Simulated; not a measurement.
# La2Te8, a composed functional: a self-consistent calculation at fixed positions

Program: an electronic-structure code (development build), plane waves with its own PAW datasets. The cell is a known structure type with other elements put in, at an estimated volume. It was generated, and needn't be a real material.

## Input

Lengths are in Å, energies in eV and positions fractional. Keys for the starting density, mixing and convergence are left out.

```yaml
crystal:
  lattice:
    - [6.686066, 0.0, 0.0]
    - [0.0, 6.686066, 0.0]
    - [0.0, 0.0, 7.033795]
  atoms:
    - { symbol: La, position: [0.0, 0.0, 0.25] }
    - { symbol: La, position: [0.0, 0.0, 0.75] }
    - { symbol: Te, position: [0.1425, 0.3316, 0.0] }
    - { symbol: Te, position: [0.6684, 0.1425, 0.0] }
    - { symbol: Te, position: [0.8575, 0.6684, 0.0] }
    - { symbol: Te, position: [0.3316, 0.8575, 0.0] }
    - { symbol: Te, position: [0.8575, 0.3316, 0.5] }
    - { symbol: Te, position: [0.3316, 0.1425, 0.5] }
    - { symbol: Te, position: [0.1425, 0.6684, 0.5] }
    - { symbol: Te, position: [0.6684, 0.8575, 0.5] }
kpoints:
  mp_grid: { grid: [2, 2, 2], shift: [0, 0, 0] }
magnetization:
  spin_polarized: false
scf:
  occupations: { method: methfessel_paxton, width: 0.0688 }
hamiltonian:
  pseudopotentials: { kind: paw }
  xc: { preset: r2scan0, exx: 0.114 }
basis:
  ecutwfc: 500
```

## Result

The hybrid ran on the mesh above. Its free energy and density were then corrected to a 3×3×3 mesh, by adding the change that an r2SCAN run showed between the two meshes.

- Free energy: -68491.1493 eV per cell, -6849.1149 eV per atom (its zero depends on the PAW datasets)
- Valence electrons: 150
- k-points at the start of the run: 6
- Spin: not polarised

Electrons near each atom are the smooth valence density's integral over a sphere (radii in Å: La 1.40, Te 1.40). The spheres may overlap, only waves up to 11 Å⁻¹ are summed, and the values aren't ionic charges.

| Atom | Electrons |
|---|---|
| La 1 | 8.54 |
| La 2 | 8.54 |
| Te 3 | 14.12 |
| Te 4 | 14.12 |
| Te 5 | 14.12 |
| Te 6 | 14.12 |
| Te 7 | 14.12 |
| Te 8 | 14.12 |
| Te 9 | 14.12 |
| Te 10 | 14.12 |

Long-wave Fourier components of the smooth valence density, as its integral over the cell times exp(-iG·r), in electrons:

| h k l | d, Å | Re | Im |
|---|---|---|---|
| 0 1 0 | 6.686 | 24.9 | 0.00 |
| 1 0 0 | 6.686 | 24.9 | 0.00 |
| 1 1 0 | 4.728 | -16.6 | 0.00 |
| 1 -1 0 | 4.728 | -16.6 | 0.00 |
| 0 0 2 | 3.517 | 74.1 | 0.00 |
| 0 2 0 | 3.343 | -20.7 | 0.00 |
| 2 0 0 | 3.343 | -20.7 | 0.00 |
| 0 1 2 | 3.113 | -3.22 | 0.00 |
| 0 1 -2 | 3.113 | -3.22 | 0.00 |
| 1 0 2 | 3.113 | -3.22 | 0.00 |
| 1 0 -2 | 3.113 | -3.22 | 0.00 |
| 1 2 0 | 2.990 | -0.35 | 0.00 |
| 1 -2 0 | 2.990 | -0.35 | 0.00 |
| 2 1 0 | 2.990 | -0.35 | 0.00 |

This state isn't known to be the ground state.
